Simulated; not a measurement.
# O10V4Na2, PBE: a self-consistent calculation at fixed positions

Program: an electronic-structure code (development build), plane waves with its own PAW datasets. The cell is strained, with displaced atoms. It was generated, and needn't be a real material. It carries a charge of -1 e.

## Input

Lengths are in Å, energies in eV and positions fractional. Keys for the starting density, mixing and convergence are left out.

```yaml
crystal:
  lattice:
    - [11.128386, 0.1142, 0.115644]
    - [0.037056, 3.734127, -0.008298]
    - [0.039573, -0.008751, 3.887948]
  atoms:
    - { symbol: O, position: [0.916741, 0.263315, 0.964404] }
    - { symbol: O, position: [0.58261, 0.236648, 0.949369] }
    - { symbol: O, position: [0.409133, 0.750861, 0.03917] }
    - { symbol: O, position: [0.080898, 0.761071, 0.052388] }
    - { symbol: O, position: [0.087322, 0.259965, 0.547823] }
    - { symbol: O, position: [0.406135, 0.242077, 0.527314] }
    - { symbol: O, position: [0.593107, 0.750103, 0.464158] }
    - { symbol: O, position: [0.908561, 0.736699, 0.462858] }
    - { symbol: O, position: [0.247343, 0.246399, 0.052048] }
    - { symbol: O, position: [0.750378, 0.759464, 0.935798] }
    - { symbol: V, position: [0.093482, 0.251188, 0.08597] }
    - { symbol: V, position: [0.406066, 0.265608, 0.097693] }
    - { symbol: V, position: [0.597802, 0.754522, 0.920514] }
    - { symbol: V, position: [0.909744, 0.759784, 0.90238] }
    - { symbol: Na, position: [0.744664, 0.246261, 0.412855] }
    - { symbol: Na, position: [0.250071, 0.759006, 0.580862] }
kpoints:
  mp_grid: { grid: [2, 5, 5], shift: [0.5, 0.0, 0.5] }
magnetization:
  spin_polarized: false
scf:
  occupations: { method: fermi_dirac, width: 0.0216 }
  lower_state_search: "off"
hamiltonian:
  pseudopotentials: { kind: paw }
  xc: pbe
total_charge: -1
basis:
  ecutwfc: 420
```

## Result

- Free energy: -20296.4513 eV per cell, -1268.5282 eV per atom (its zero depends on the PAW datasets)
- Energy extrapolated to zero smearing: -20296.4437 eV per cell
- Valence electrons: 131
- k-points at the start of the run: 25
- Spin: not polarised

Electrons near each atom are the smooth valence density's integral over a sphere (radii in Å: O 0.95, V 1.40, Na 1.40). The spheres may overlap, only waves up to 11 Å⁻¹ are summed, and the values aren't ionic charges.

| Atom | Electrons |
|---|---|
| O 1 | 5.80 |
| O 2 | 5.82 |
| O 3 | 5.79 |
| O 4 | 5.82 |
| O 5 | 5.69 |
| O 6 | 5.75 |
| O 7 | 5.71 |
| O 8 | 5.72 |
| O 9 | 5.87 |
| O 10 | 5.88 |
| V 11 | 14.15 |
| V 12 | 14.26 |
| V 13 | 14.19 |
| V 14 | 14.15 |
| Na 15 | 8.34 |
| Na 16 | 8.34 |

Long-wave Fourier components of the smooth valence density, as the integral over the cell of the density times exp(-iG·r), in electrons:

| h k l | d, Å | Re | Im |
|---|---|---|---|
| 1 0 0 | 11.125 | 0.51 | -0.05 |
| 2 0 0 | 5.562 | 9.77 | -0.62 |
| 0 0 1 | 3.887 | 28.8 | -0.34 |
| 0 1 0 | 3.733 | 0.74 | 0.05 |
| 3 0 0 | 3.708 | 3.47 | 0.01 |
| 1 0 1 | 3.693 | -7.26 | 1.13 |
| 1 0 -1 | 3.646 | 8.22 | -1.31 |
| 1 1 0 | 3.561 | -17.0 | 0.91 |
| 1 -1 0 | 3.518 | 16.3 | 0.21 |
| 2 0 1 | 3.218 | 15.5 | -0.64 |
| 2 0 -1 | 3.156 | 14.9 | -0.34 |
| 2 1 0 | 3.129 | -1.37 | -1.83 |
| 2 -1 0 | 3.071 | -0.57 | -0.76 |
| 4 0 0 | 2.781 | -21.0 | 1.10 |

This state isn't known to be the ground state.
